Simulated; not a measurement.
# Hg4Cu4Br4S4, LDA: a self-consistent calculation at fixed positions

Program: an electronic-structure code (development build), plane waves with its own PAW datasets. The cell is a crystal's, with a point defect. It was generated, and needn't be a real material.

## Input

Lengths are in Å, energies in eV and positions fractional. Keys for the starting density, mixing and convergence are left out.

```yaml
crystal:
  lattice:
    - [9.958413, -0.115823, 0.176187]
    - [-0.106274, 9.480446, -0.043068]
    - [0.072841, -0.019405, 4.251561]
  atoms:
    - { symbol: Hg, position: [0.255709, 0.227749, 0.503717] }
    - { symbol: Cu, position: [0.750782, 0.778015, 0.489934] }
    - { symbol: Br, position: [0.250908, 0.979153, 0.991768] }
    - { symbol: Br, position: [0.748259, 0.033903, 0.990272] }
    - { symbol: Hg, position: [0.497277, 0.499303, 0.508567] }
    - { symbol: Hg, position: [0.996643, 0.493712, 0.509992] }
    - { symbol: S, position: [0.486164, 0.246535, 0.497765] }
    - { symbol: S, position: [0.514868, 0.762839, 0.505587] }
    - { symbol: S, position: [0.988068, 0.751521, 0.498899] }
    - { symbol: S, position: [0.015555, 0.246242, 0.495379] }
    - { symbol: Br, position: [0.243339, 0.540335, 0.997669] }
    - { symbol: Br, position: [0.748862, 0.456518, 0.000644] }
    - { symbol: Cu, position: [0.577206, 0.210155, 0.004013] }
    - { symbol: Cu, position: [0.421225, 0.79128, 0.017961] }
    - { symbol: Hg, position: [0.082232, 0.793077, 0.004797] }
    - { symbol: Cu, position: [0.923253, 0.207275, 0.009693] }
kpoints:
  mp_grid: { grid: [2, 2, 4], shift: [0.5, 0.5, 0.5] }
magnetization:
  spin_polarized: false
scf:
  occupations: { method: fermi_dirac, width: 0.0384 }
  lower_state_search: "off"
hamiltonian:
  pseudopotentials: { kind: paw }
  xc: lda
basis:
  ecutwfc: 420
```

## Result

- Free energy: -94568.1342 eV per cell, -5910.5084 eV per atom (its zero depends on the PAW datasets)
- Energy extrapolated to zero smearing: -94568.1342 eV per cell
- Valence electrons: 208
- k-points at the start of the run: 8
- Spin: not polarised

Electrons near each atom are the smooth valence density's integral over a sphere (radii in Å: Hg 1.40, Cu 1.40, Br 1.40, S 1.32). The spheres may overlap, only waves up to 11 Å⁻¹ are summed, and the values aren't ionic charges.

| Atom | Electrons |
|---|---|
| Hg 1 | 18.67 |
| Cu 2 | 18.23 |
| Br 3 | 6.17 |
| Br 4 | 6.10 |
| Hg 5 | 18.55 |
| Hg 6 | 18.60 |
| S 7 | 5.46 |
| S 8 | 5.29 |
| S 9 | 5.48 |
| S 10 | 5.41 |
| Br 11 | 5.99 |
| Br 12 | 5.97 |
| Cu 13 | 18.48 |
| Cu 14 | 18.44 |
| Hg 15 | 18.80 |
| Cu 16 | 18.49 |

Long-wave Fourier components of the smooth valence density, as its integral over the cell times exp(-iG·r), in electrons:

| h k l | d, Å | Re | Im |
|---|---|---|---|
| 1 0 0 | 9.952 | -0.25 | -1.43 |
| 0 1 0 | 9.478 | -11.8 | -1.64 |
| 1 -1 0 | 6.942 | -1.08 | 0.27 |
| 1 1 0 | 6.787 | 0.50 | 0.28 |
| 2 0 0 | 4.976 | 33.6 | 1.80 |
| 0 2 0 | 4.739 | -56.0 | 2.50 |
| 2 -1 0 | 4.447 | -27.5 | 2.07 |
| 2 1 0 | 4.365 | -26.1 | -3.12 |
| 1 -2 0 | 4.317 | -2.13 | -0.47 |
| 0 0 1 | 4.250 | 4.02 | -2.12 |
| 1 2 0 | 4.242 | 5.61 | -0.77 |
| 1 0 1 | 3.958 | 0.41 | -0.50 |
| 0 1 -1 | 3.890 | 38.6 | 0.22 |
| 0 1 1 | 3.865 | 42.4 | -4.57 |

This state isn't known to be the ground state.
